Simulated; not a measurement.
# Sn2Cd2S8Li4, RPBE: a self-consistent calculation at fixed positions

Program: an electronic-structure code (development build), plane waves with its own PAW datasets. The cell is strained, with displaced atoms. It was generated, and needn't be a real material.

## Input

Lengths are in Å, energies in eV and positions fractional. Keys for the starting density, mixing and convergence are left out.

```yaml
crystal:
  lattice:
    - [7.784047, 0.006924, -0.109646]
    - [0.006065, 6.804717, -0.046386]
    - [-0.089429, -0.043193, 6.277916]
  atoms:
    - { symbol: Sn, position: [0.507787, 0.157855, 0.809701] }
    - { symbol: Sn, position: [0.004665, 0.825115, 0.309078] }
    - { symbol: Cd, position: [0.501075, 0.846419, 0.310145] }
    - { symbol: Cd, position: [0.997443, 0.160247, 0.819764] }
    - { symbol: S, position: [0.513349, 0.182072, 0.178618] }
    - { symbol: S, position: [0.991325, 0.819471, 0.688062] }
    - { symbol: S, position: [0.504698, 0.852877, 0.707828] }
    - { symbol: S, position: [0.994284, 0.148946, 0.202821] }
    - { symbol: S, position: [0.251634, 0.321348, 0.682785] }
    - { symbol: S, position: [0.239504, 0.658045, 0.179282] }
    - { symbol: S, position: [0.743857, 0.336274, 0.685293] }
    - { symbol: S, position: [0.757364, 0.681921, 0.171083] }
    - { symbol: Li, position: [0.247754, 0.334902, 0.311776] }
    - { symbol: Li, position: [0.253637, 0.671734, 0.791827] }
    - { symbol: Li, position: [0.752353, 0.327133, 0.305827] }
    - { symbol: Li, position: [0.74517, 0.664297, 0.804034] }
kpoints:
  mp_grid: { grid: [3, 3, 3], shift: [0.0, 0.5, 0.5] }
magnetization:
  spin_polarized: false
scf:
  occupations: { method: fermi_dirac }
  lower_state_search: "off"
hamiltonian:
  pseudopotentials: { kind: paw }
  xc: rpbe
basis:
  ecutwfc: 420
```

## Result

- Free energy: -36669.0438 eV per cell, -2291.8152 eV per atom (its zero depends on the PAW datasets)
- Energy extrapolated to zero smearing: -36669.0438 eV per cell
- Valence electrons: 128
- k-points at the start of the run: 14
- Spin: not polarised

Electrons near each atom are the smooth valence density's integral over a sphere (radii in Å: Sn 1.40, Cd 1.40, S 1.32, Li 1.40). The spheres may overlap, only waves up to 11 Å⁻¹ are summed, and the values aren't ionic charges.

| Atom | Electrons |
|---|---|
| Sn 1 | 12.66 |
| Sn 2 | 12.58 |
| Cd 3 | 18.85 |
| Cd 4 | 18.94 |
| S 5 | 5.52 |
| S 6 | 5.48 |
| S 7 | 5.63 |
| S 8 | 5.53 |
| S 9 | 5.46 |
| S 10 | 5.47 |
| S 11 | 5.48 |
| S 12 | 5.51 |
| Li 13 | 2.96 |
| Li 14 | 2.92 |
| Li 15 | 3.05 |
| Li 16 | 3.14 |

Long-wave Fourier components of the smooth valence density, as the integral over the cell of the density times exp(-iG·r), in electrons:

| h k l | d, Å | Re | Im |
|---|---|---|---|
| 1 0 0 | 7.782 | 0.33 | 1.78 |
| 0 1 0 | 6.804 | 27.9 | 0.06 |
| 0 0 1 | 6.276 | 1.65 | 0.08 |
| 1 1 0 | 5.126 | -1.15 | -6.77 |
| 1 -1 0 | 5.119 | -2.27 | 8.85 |
| 1 0 -1 | 4.954 | 5.33 | -8.36 |
| 1 0 1 | 4.819 | 3.71 | 10.4 |
| 0 1 -1 | 4.645 | -34.0 | -13.8 |
| 0 1 1 | 4.582 | 35.3 | -13.5 |
| 1 1 -1 | 4.027 | 2.02 | -5.92 |
| 1 -1 -1 | 3.983 | 2.96 | -4.61 |
| 1 -1 1 | 3.950 | 2.73 | 6.82 |
| 1 1 1 | 3.915 | 4.43 | 4.79 |
| 2 0 0 | 3.891 | 41.5 | -1.81 |

This state isn't known to be the ground state.
